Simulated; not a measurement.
# Te2I2Bi2, r2SCAN: a self-consistent calculation at fixed positions

Program: an electronic-structure code (development build), plane waves with its own PAW datasets. The cell is strained, with displaced atoms. It was generated, and needn't be a real material.

## Input

Lengths are in Å, energies in eV and positions fractional. Keys for the starting density, mixing and convergence are left out.

```yaml
crystal:
  lattice:
    - [6.417156, 3.7044, -0.000297]
    - [-2.139385, 3.704977, -8.1e-05]
    - [4.278101, -0.000534, 6.729164]
  atoms:
    - { symbol: Te, position: [0.117156, 0.221123, 0.429303] }
    - { symbol: Te, position: [0.624785, 0.707659, 0.411457] }
    - { symbol: I, position: [0.300336, 0.362437, 0.733067] }
    - { symbol: I, position: [0.808598, 0.865985, 0.728047] }
    - { symbol: Bi, position: [0.001456, 0.000115, 0.001718] }
    - { symbol: Bi, position: [0.495545, 0.496998, 0.003114] }
kpoints:
  mp_grid: { grid: [3, 5, 3], shift: [0.0, 0.5, 0.0] }
magnetization:
  spin_polarized: false
scf:
  occupations: { method: fermi_dirac }
  lower_state_search: "off"
hamiltonian:
  pseudopotentials: { kind: paw }
  xc: r2scan
basis:
  ecutwfc: 500
```

## Result

- Free energy: -53865.2091 eV per cell, -8977.5348 eV per atom (its zero depends on the PAW datasets)
- Energy extrapolated to zero smearing: -53865.1729 eV per cell
- Valence electrons: 96
- k-points at the start of the run: 23
- Spin: not polarised

Electrons near each atom are the smooth valence density's integral over a sphere (radii in Å: Te 1.40, I 1.40, Bi 1.40). The spheres may overlap, only waves up to 11 Å⁻¹ are summed, and the values aren't ionic charges.

| Atom | Electrons |
|---|---|
| Te 1 | 13.98 |
| Te 2 | 13.97 |
| I 3 | 15.04 |
| I 4 | 15.01 |
| Bi 5 | 12.65 |
| Bi 6 | 12.65 |

Long-wave Fourier components of the smooth valence density, as the integral over the cell of the density times exp(-iG·r), in electrons:

| h k l | d, Å | Re | Im |
|---|---|---|---|
| 0 0 1 | 6.729 | -2.91 | 15.6 |
| 1 0 0 | 6.491 | 1.17 | -0.23 |
| 1 0 1 | 6.491 | 0.29 | 0.81 |
| 0 1 -1 | 4.077 | -0.81 | -0.64 |
| 0 1 0 | 4.077 | -0.77 | -0.61 |
| 1 0 -1 | 3.838 | -2.18 | -1.90 |
| 1 0 2 | 3.837 | 0.58 | -2.15 |
| 1 -1 1 | 3.705 | -2.45 | 0.90 |
| 1 1 0 | 3.705 | -3.73 | 1.94 |
| 2 0 1 | 3.705 | -5.02 | -1.08 |
| 0 0 2 | 3.365 | 7.20 | 11.6 |
| 1 -1 0 | 3.246 | 53.5 | 19.0 |
| 1 -1 2 | 3.246 | -0.87 | 7.06 |
| 1 1 -1 | 3.246 | 53.9 | 18.9 |

This state isn't known to be the ground state.
